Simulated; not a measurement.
# F6Pd2, a composed functional: a self-consistent calculation at fixed positions

Program: an electronic-structure code (development build), plane waves with its own PAW datasets. The cell is strained, with displaced atoms. It was generated, and needn't be a real material.

## Input

Lengths are in Å, energies in eV and positions fractional. Keys for the starting density, mixing and convergence are left out.

```yaml
crystal:
  lattice:
    - [2.191763, -1.669883, -4.157201]
    - [-0.132591, 2.665338, -4.161776]
    - [3.245873, 1.560218, 4.259512]
  atoms:
    - { symbol: F, position: [0.881542, 0.579367, 0.711756] }
    - { symbol: F, position: [0.234708, 0.892763, 0.693807] }
    - { symbol: F, position: [0.568985, 0.225063, 0.762755] }
    - { symbol: F, position: [0.065213, 0.416518, 0.258605] }
    - { symbol: F, position: [0.741021, 0.081692, 0.252179] }
    - { symbol: F, position: [0.410492, 0.765481, 0.223091] }
    - { symbol: Pd, position: [0.021681, 0.004371, 0.982728] }
    - { symbol: Pd, position: [0.450269, 0.524634, 0.476525] }
kpoints:
  mp_grid: { grid: [3, 3, 2], shift: [0, 0, 0] }
magnetization:
  spin_polarized: false
scf:
  occupations: { method: gaussian, width: 0.0388 }
hamiltonian:
  pseudopotentials: { kind: paw }
  xc:
    exchange: pbe
    correlation: pbe
    exx: { coeff: 0.192, omega: 0.192 }
basis:
  ecutwfc: 420
```

## Result

The hybrid ran on the mesh above. Its free energy and density were then corrected to a 5×5×4 mesh, by adding the change that a PBE run showed between the two meshes.

- Free energy: -18789.3618 eV per cell, -2348.6702 eV per atom (its zero depends on the PAW datasets)
- Valence electrons: 78
- k-points at the start of the run: 10
- Spin: not polarised

Electrons near each atom are the smooth valence density's integral over a sphere (radii in Å: F 0.96, Pd 1.40). The spheres may overlap, only waves up to 11 Å⁻¹ are summed, and the values aren't ionic charges.

| Atom | Electrons |
|---|---|
| F 1 | 6.69 |
| F 2 | 6.86 |
| F 3 | 6.66 |
| F 4 | 6.79 |
| F 5 | 6.67 |
| F 6 | 6.70 |
| Pd 7 | 17.46 |
| Pd 8 | 17.95 |

Long-wave Fourier components of the smooth valence density, as the integral over the cell of the density times exp(-iG·r), in electrons:

| h k l | d, Å | Re | Im |
|---|---|---|---|
| 0 0 1 | 4.598 | -2.49 | -1.06 |
| 1 1 -1 | 4.183 | 1.24 | -2.95 |
| 1 0 0 | 4.106 | 0.04 | -4.91 |
| 0 1 0 | 3.984 | 1.18 | 2.38 |
| 0 1 -1 | 3.727 | 25.7 | -6.39 |
| 1 0 -1 | 3.633 | 22.8 | 0.53 |
| 1 1 0 | 3.557 | 24.5 | -0.65 |
| 1 1 -2 | 2.775 | 26.8 | -5.07 |
| 1 0 1 | 2.697 | 17.0 | 4.39 |
| 0 1 1 | 2.594 | 19.8 | -0.62 |
| 2 1 -1 | 2.493 | 2.43 | -2.98 |
| 1 2 -1 | 2.465 | 7.21 | -5.18 |
| 1 -1 0 | 2.457 | 2.88 | 2.44 |
| 0 1 -2 | 2.387 | -5.20 | 3.16 |

This state isn't known to be the ground state.
